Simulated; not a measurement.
# Yb4Au4Sb4, PBE: a self-consistent calculation at fixed positions

Program: an electronic-structure code (development build), plane waves with its own PAW datasets. The cell matches entry 1510287 of the Crystallography Open Database, at 1.036 times its volume per atom.

## Input

Lengths are in Å, energies in eV and positions fractional. Keys for the starting density, mixing and convergence are left out.

```yaml
crystal:
  lattice:
    - [4.50527361, 0.0, 0.0]
    - [-2.25263681, 3.90168636, 0.0]
    - [0.0, 0.0, 16.18133986]
  atoms:
    - { symbol: Yb, position: [0.0, 0.0, 0.125] }
    - { symbol: Yb, position: [0.0, 0.0, 0.625] }
    - { symbol: Yb, position: [0.0, 0.0, 0.375] }
    - { symbol: Yb, position: [0.0, 0.0, 0.875] }
    - { symbol: Au, position: [0.3333, 0.6667, 0.022] }
    - { symbol: Au, position: [0.3333, 0.6667, 0.522] }
    - { symbol: Au, position: [0.6666, 0.3333, 0.272] }
    - { symbol: Au, position: [0.6666, 0.3333, 0.772] }
    - { symbol: Sb, position: [0.3333, 0.6667, 0.24] }
    - { symbol: Sb, position: [0.3333, 0.6667, 0.74] }
    - { symbol: Sb, position: [0.6666, 0.3333, 0.49] }
    - { symbol: Sb, position: [0.6666, 0.3333, 0.99] }
kpoints:
  mp_grid: { grid: [5, 5, 2], shift: [0.0, 0.0, 0.5] }
magnetization:
  spin_polarized: true
scf:
  occupations: { method: fermi_dirac, width: 0.0563 }
hamiltonian:
  pseudopotentials: { kind: paw }
  xc: pbe
basis:
  ecutwfc: 420
```

## Result

- Free energy: -133723.9748 eV per cell, -11143.6646 eV per atom (its zero depends on the PAW datasets)
- Energy extrapolated to zero smearing: -133723.9456 eV per cell
- Valence electrons: 232
- k-points at the start of the run: 15
- Spin: collinear, with every site's spin moment under 0.01 μB

Electrons near each atom are the smooth valence density's integral over a sphere (radii in Å: Yb 1.40, Au 1.40, Sb 1.40). The spheres may overlap, only waves up to 11 Å⁻¹ are summed, and the values aren't ionic charges.

| Atom | Electrons |
|---|---|
| Yb 1 | 22.05 |
| Yb 2 | 22.05 |
| Yb 3 | 22.05 |
| Yb 4 | 22.05 |
| Au 5 | 18.02 |
| Au 6 | 18.02 |
| Au 7 | 18.02 |
| Au 8 | 18.02 |
| Sb 9 | 13.32 |
| Sb 10 | 13.32 |
| Sb 11 | 13.32 |
| Sb 12 | 13.32 |

Long-wave Fourier components of the smooth valence density, as its integral over the cell times exp(-iG·r), in electrons:

| h k l | d, Å | Re | Im |
|---|---|---|---|
| 0 0 4 | 4.045 | 15.2 | -19.4 |
| 0 1 0 | 3.902 | 25.2 | 0.00 |
| 1 -1 0 | 3.902 | 25.2 | -0.02 |
| 1 0 0 | 3.902 | 25.2 | -0.02 |
| 0 1 2 | 3.514 | 17.0 | 9.68 |
| 0 1 -2 | 3.514 | -17.0 | 9.68 |
| 1 -1 2 | 3.514 | 17.0 | 9.69 |
| 1 -1 -2 | 3.514 | -17.0 | 9.68 |
| 1 0 2 | 3.514 | -17.0 | -9.69 |
| 1 0 -2 | 3.514 | 17.0 | -9.68 |
| 0 1 4 | 2.808 | -98.1 | 7.29 |
| 0 1 -4 | 2.808 | -98.1 | -7.29 |
| 1 0 4 | 2.808 | -98.1 | 7.28 |
| 1 0 -4 | 2.808 | -98.1 | -7.31 |

This state isn't known to be the ground state.
